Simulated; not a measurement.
# Sb3Ti2Cu, a composed functional: a self-consistent calculation at fixed positions

Program: an electronic-structure code (development build), plane waves with its own PAW datasets. The cell is strained, with displaced atoms. It was generated, and needn't be a real material.

## Input

Lengths are in Å, energies in eV and positions fractional. Keys for the starting density, mixing and convergence are left out.

```yaml
crystal:
  lattice:
    - [3.783924, 0.090214, -0.039814]
    - [0.090214, 3.740397, 0.023742]
    - [-0.087715, 0.052307, 8.71266]
  atoms:
    - { symbol: Sb, position: [0.991934, 0.493476, 0.374352] }
    - { symbol: Sb, position: [0.518819, 0.979614, 0.616977] }
    - { symbol: Ti, position: [0.014578, 0.509039, 0.735173], spin: 1.0 }
    - { symbol: Ti, position: [0.52349, 0.024712, 0.267028], spin: 1.0 }
    - { symbol: Sb, position: [0.520098, 0.487102, 0.006859] }
    - { symbol: Cu, position: [0.018605, 0.98836, 0.000589], spin: 1.0 }
kpoints:
  mp_grid: { grid: [3, 3, 1], shift: [0, 0, 0] }
magnetization:
  spin_polarized: true
scf:
  occupations: { method: fermi_dirac }
hamiltonian:
  pseudopotentials: { kind: paw }
  xc:
    exchange: pbe
    correlation: pbe
    exx: { coeff: 0.114, omega: 0.319 }
basis:
  ecutwfc: 420
```

## Result

The hybrid ran on the mesh above. Its free energy and density were then corrected to a 5×5×2 mesh, by adding the change that a PBE run showed between the two meshes.

- Free energy: -31084.2616 eV per cell, -5180.7103 eV per atom (its zero depends on the PAW datasets)
- Valence electrons: 88
- k-points at the start of the run: 5
- Spin: collinear
- Total spin moment of the cell: about 0.9 μB

Electrons near each atom are the smooth valence density's integral over a sphere (radii in Å: Sb 1.40, Ti 1.40, Cu 1.40). The spheres may overlap, only waves up to 11 Å⁻¹ are summed, and the values aren't ionic charges. The spin moments are the program's own, from other spheres that don't overlap.

| Atom | Electrons | Spin moment, μB |
|---|---|---|
| Sb 1 | 13.23 | -0.02 |
| Sb 2 | 13.21 | -0.02 |
| Ti 3 | 10.73 | 0.44 |
| Ti 4 | 10.83 | 0.43 |
| Sb 5 | 13.26 | 0.03 |
| Cu 6 | 18.61 | 0.09 |

Long-wave Fourier components of the smooth valence density, as its integral over the cell times exp(-iG·r), in electrons:

| h k l | d, Å | Re | Im |
|---|---|---|---|
| 0 0 1 | 8.711 | 9.87 | -1.20 |
| 0 0 2 | 4.355 | 10.9 | -0.79 |
| 1 0 0 | 3.780 | 5.50 | 1.73 |
| 0 1 0 | 3.737 | 5.31 | 0.38 |
| 1 0 -1 | 3.495 | 4.42 | -4.47 |
| 0 1 1 | 3.451 | 2.25 | -2.11 |
| 1 0 1 | 3.441 | 7.51 | 0.75 |
| 0 1 -1 | 3.418 | 8.03 | 1.63 |
| 0 0 3 | 2.904 | 38.4 | -0.43 |
| 1 0 -2 | 2.885 | 4.44 | -15.8 |
| 0 1 2 | 2.855 | 8.49 | -12.4 |
| 1 0 2 | 2.825 | 5.07 | 13.7 |
| 0 1 -2 | 2.818 | 5.11 | 14.5 |
| 1 1 0 | 2.724 | -7.13 | 1.22 |

This state isn't known to be the ground state.
